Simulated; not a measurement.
# Eu4Ag4, PBE +U: a self-consistent calculation at fixed positions

Program: an electronic-structure code (development build), plane waves with its own PAW datasets. The cell is strained, with displaced atoms. It was generated, and needn't be a real material.

## Input

Lengths are in Å, energies in eV and positions fractional. Keys for the starting density, mixing and convergence are left out.

```yaml
crystal:
  lattice:
    - [7.998804, 0.006496, 0.025626]
    - [0.003851, 4.698802, 0.002372]
    - [0.019954, 0.003116, 6.23632]
  atoms:
    - { symbol: Eu, position: [0.177384, 0.245401, 0.139957] }
    - { symbol: Eu, position: [0.303132, 0.746321, 0.628023] }
    - { symbol: Eu, position: [0.681084, 0.246167, 0.368782] }
    - { symbol: Eu, position: [0.824226, 0.724196, 0.859997] }
    - { symbol: Ag, position: [0.049934, 0.244785, 0.62392] }
    - { symbol: Ag, position: [0.4476, 0.751299, 0.119457] }
    - { symbol: Ag, position: [0.54916, 0.258178, 0.88164] }
    - { symbol: Ag, position: [0.949486, 0.750513, 0.388147] }
kpoints:
  mp_grid: { grid: [3, 4, 3], shift: [0.0, 0.0, 0.0] }
magnetization:
  spin_polarized: true
scf:
  occupations: { method: fermi_dirac }
hamiltonian:
  pseudopotentials: { kind: paw }
  xc: pbe
  hubbard:
    projectors: all-electron-ortho-atomic
    sites: [{ species: Eu, l: f, u_eff: 2.08 }]
basis:
  ecutwfc: 420
```

## Result

- Free energy: -65430.1397 eV per cell, -8178.7675 eV per atom (its zero depends on the PAW datasets)
- Energy extrapolated to zero smearing: -65430.0542 eV per cell
- Valence electrons: 144
- k-points at the start of the run: 19
- Spin: collinear
- Total spin moment of the cell: about 28.9 μB

Electrons near each atom are the smooth valence density's integral over a sphere (radii in Å: Eu 1.40, Ag 1.40). The spheres may overlap, only waves up to 11 Å⁻¹ are summed, and the values aren't ionic charges. The spin moments are the program's own, from other spheres that don't overlap.

| Atom | Electrons | Spin moment, μB |
|---|---|---|
| Eu 1 | 14.80 | 6.90 |
| Eu 2 | 14.81 | 6.88 |
| Eu 3 | 14.79 | 6.90 |
| Eu 4 | 14.80 | 6.89 |
| Ag 5 | 18.11 | 0.00 |
| Ag 6 | 18.07 | 0.00 |
| Ag 7 | 18.07 | 0.00 |
| Ag 8 | 18.10 | 0.00 |

Long-wave Fourier components of the smooth valence density, as its integral over the cell times exp(-iG·r), in electrons:

| h k l | d, Å | Re | Im |
|---|---|---|---|
| 1 0 0 | 7.999 | 2.24 | -0.93 |
| 0 0 1 | 6.236 | -1.54 | 0.68 |
| 1 0 1 | 4.933 | -31.5 | 1.91 |
| 1 0 -1 | 4.903 | -30.3 | -1.96 |
| 0 1 0 | 4.699 | -1.83 | -0.13 |
| 1 1 0 | 4.054 | 1.37 | -0.72 |
| 1 -1 0 | 4.049 | -0.60 | -3.15 |
| 2 0 0 | 3.999 | 16.5 | -0.99 |
| 0 1 1 | 3.755 | 3.15 | -3.45 |
| 0 1 -1 | 3.751 | -6.77 | 1.30 |
| 1 1 1 | 3.405 | -14.0 | -2.63 |
| 1 -1 1 | 3.399 | 15.8 | -0.07 |
| 1 1 -1 | 3.393 | -13.2 | -2.83 |
| 1 -1 -1 | 3.392 | 10.2 | -0.81 |

This state isn't known to be the ground state.
